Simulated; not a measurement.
# Ca2Rh2O6, a composed functional: a self-consistent calculation at fixed positions

Program: an electronic-structure code (development build), plane waves with its own PAW datasets. The cell is a known structure type with other elements put in, at an estimated volume. It was generated, and needn't be a real material.

## Input

Lengths are in Å, energies in eV and positions fractional. Keys for the starting density, mixing and convergence are left out.

```yaml
crystal:
  lattice:
    - [3.10655466, 0.0, 0.0]
    - [1.55327733, -4.92893115, 0.0]
    - [0.0, 0.0, -7.30467978]
  atoms:
    - { symbol: Ca, position: [0.25, 0.5, 0.75] }
    - { symbol: Ca, position: [0.75, 0.5, 0.25] }
    - { symbol: Rh, position: [0.0, 0.0, 0.0] }
    - { symbol: Rh, position: [0.0, 0.0, 0.5] }
    - { symbol: O, position: [0.9253, 0.1494, 0.75] }
    - { symbol: O, position: [0.0747, 0.8506, 0.25] }
    - { symbol: O, position: [0.623, 0.754, 0.9549] }
    - { symbol: O, position: [0.377, 0.246, 0.4549] }
    - { symbol: O, position: [0.377, 0.246, 0.0451] }
    - { symbol: O, position: [0.623, 0.754, 0.5451] }
kpoints:
  mp_grid: { grid: [6, 4, 3], shift: [0.5, 0.5, 0.0] }
magnetization:
  spin_polarized: false
scf:
  occupations: { method: fermi_dirac }
  lower_state_search: "off"
hamiltonian:
  pseudopotentials: { kind: paw }
  xc:
    exchange: { pbe: { weight: 1.0, kappa: 0.743, mu: 0.2001 } }
    correlation: { pbe: { weight: 1.0, beta: 0.0536 } }
basis:
  ecutwfc: 420
```

## Result

- Free energy: -19812.8637 eV per cell, -1981.2864 eV per atom (its zero depends on the PAW datasets)
- Energy extrapolated to zero smearing: -19812.7400 eV per cell
- Valence electrons: 90
- k-points at the start of the run: 24
- Spin: not polarised

Electrons near each atom are the smooth valence density's integral over a sphere (radii in Å: Ca 1.40, Rh 1.40, O 0.95). The spheres may overlap, only waves up to 11 Å⁻¹ are summed, and the values aren't ionic charges.

| Atom | Electrons |
|---|---|
| Ca 1 | 8.62 |
| Ca 2 | 8.62 |
| Rh 3 | 16.93 |
| Rh 4 | 16.93 |
| O 5 | 5.71 |
| O 6 | 5.71 |
| O 7 | 5.68 |
| O 8 | 5.68 |
| O 9 | 5.68 |
| O 10 | 5.68 |

Long-wave Fourier components of the smooth valence density, as its integral over the cell times exp(-iG·r), in electrons:

| h k l | d, Å | Re | Im |
|---|---|---|---|
| 0 1 0 | 4.929 | 19.4 | 0.00 |
| 0 1 1 | 4.086 | 2.56 | 0.00 |
| 0 1 -1 | 4.086 | -2.56 | 0.00 |
| 0 0 2 | 3.652 | 17.8 | 0.00 |
| 1 0 0 | 2.963 | 16.0 | 0.00 |
| 1 1 0 | 2.963 | 16.0 | 0.00 |
| 0 1 2 | 2.934 | 26.8 | 0.00 |
| 0 1 -2 | 2.934 | 26.8 | 0.00 |
| 1 0 1 | 2.746 | 3.35 | 0.00 |
| 1 0 -1 | 2.746 | -3.35 | 0.00 |
| 1 1 1 | 2.746 | -3.35 | 0.00 |
| 1 1 -1 | 2.746 | 3.35 | 0.00 |
| 0 2 0 | 2.465 | 9.04 | 0.00 |
| 0 2 1 | 2.335 | 6.62 | 0.00 |

This state isn't known to be the ground state.
